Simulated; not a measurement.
# Ge8As7P, PBE: a self-consistent calculation at fixed positions

Program: an electronic-structure code (development build), plane waves with its own PAW datasets. The cell is a crystal's, with a point defect. It was generated, and needn't be a real material.

## Input

Lengths are in Å, energies in eV and positions fractional. Keys for the starting density, mixing and convergence are left out.

```yaml
crystal:
  lattice:
    - [8.855769, 0.19534, -0.025203]
    - [2.110155, -4.964213, -3.982372]
    - [-2.088085, 4.823864, -3.781356]
  atoms:
    - { symbol: Ge, position: [0.174305, 0.468092, 0.28208] }
    - { symbol: Ge, position: [0.181173, 0.925915, 0.811293] }
    - { symbol: Ge, position: [0.721648, 0.431919, 0.296403] }
    - { symbol: Ge, position: [0.702269, 0.968123, 0.787863] }
    - { symbol: Ge, position: [0.281684, 0.08539, 0.218882] }
    - { symbol: Ge, position: [0.289919, 0.57002, 0.743035] }
    - { symbol: Ge, position: [0.810066, 0.052616, 0.199651] }
    - { symbol: Ge, position: [0.795335, 0.516684, 0.680658] }
    - { symbol: As, position: [0.051359, 0.73136, 0.981234] }
    - { symbol: As, position: [0.082499, 0.231581, 0.551591] }
    - { symbol: As, position: [0.5981, 0.707428, 0.995946] }
    - { symbol: As, position: [0.549369, 0.274974, 0.508594] }
    - { symbol: P, position: [0.444649, 0.748636, 0.524001] }
    - { symbol: As, position: [0.410808, 0.218382, 0.965864] }
    - { symbol: As, position: [0.930426, 0.742075, 0.506706] }
    - { symbol: As, position: [0.941617, 0.289647, 0.991075] }
kpoints:
  mp_grid: { grid: [3, 3, 3], shift: [0.0, 0.5, 0.5] }
magnetization:
  spin_polarized: false
scf:
  occupations: { method: fermi_dirac }
  lower_state_search: "off"
hamiltonian:
  pseudopotentials: { kind: paw }
  xc: pbe
basis:
  ecutwfc: 420
```

## Result

- Free energy: -69099.5035 eV per cell, -4318.7190 eV per atom (its zero depends on the PAW datasets)
- Energy extrapolated to zero smearing: -69099.3491 eV per cell
- Valence electrons: 222
- k-points at the start of the run: 14
- Spin: not polarised

Electrons near each atom are the smooth valence density's integral over a sphere (radii in Å: Ge 1.40, As 1.40, P 1.39). The spheres may overlap, only waves up to 11 Å⁻¹ are summed, and the values aren't ionic charges.

| Atom | Electrons |
|---|---|
| Ge 1 | 12.84 |
| Ge 2 | 13.06 |
| Ge 3 | 12.95 |
| Ge 4 | 12.71 |
| Ge 5 | 12.84 |
| Ge 6 | 12.87 |
| Ge 7 | 12.86 |
| Ge 8 | 12.96 |
| As 9 | 13.86 |
| As 10 | 13.73 |
| As 11 | 13.67 |
| As 12 | 13.71 |
| P 13 | 4.01 |
| As 14 | 13.70 |
| As 15 | 13.79 |
| As 16 | 13.87 |

Long-wave Fourier components of the smooth valence density, as its integral over the cell times exp(-iG·r), in electrons:

| h k l | d, Å | Re | Im |
|---|---|---|---|
| 1 0 0 | 8.216 | 18.5 | 4.10 |
| 0 1 0 | 6.215 | -8.40 | -12.6 |
| 0 0 1 | 5.993 | 11.8 | 10.8 |
| 1 1 0 | 5.610 | -7.41 | 5.67 |
| 1 0 -1 | 5.492 | -6.91 | -5.18 |
| 1 1 -1 | 5.170 | 1.13 | -10.4 |
| 0 1 -1 | 4.937 | 43.7 | 8.85 |
| 1 -1 0 | 4.488 | 3.09 | -14.9 |
| 1 0 1 | 4.379 | -0.48 | -7.80 |
| 2 0 0 | 4.108 | -18.3 | -10.3 |
| 2 1 -1 | 3.971 | -22.8 | 3.88 |
| 0 1 1 | 3.880 | -5.51 | 10.7 |
| 2 1 0 | 3.855 | 8.97 | -0.73 |
| 2 0 -1 | 3.832 | -1.92 | -1.50 |

This state isn't known to be the ground state.
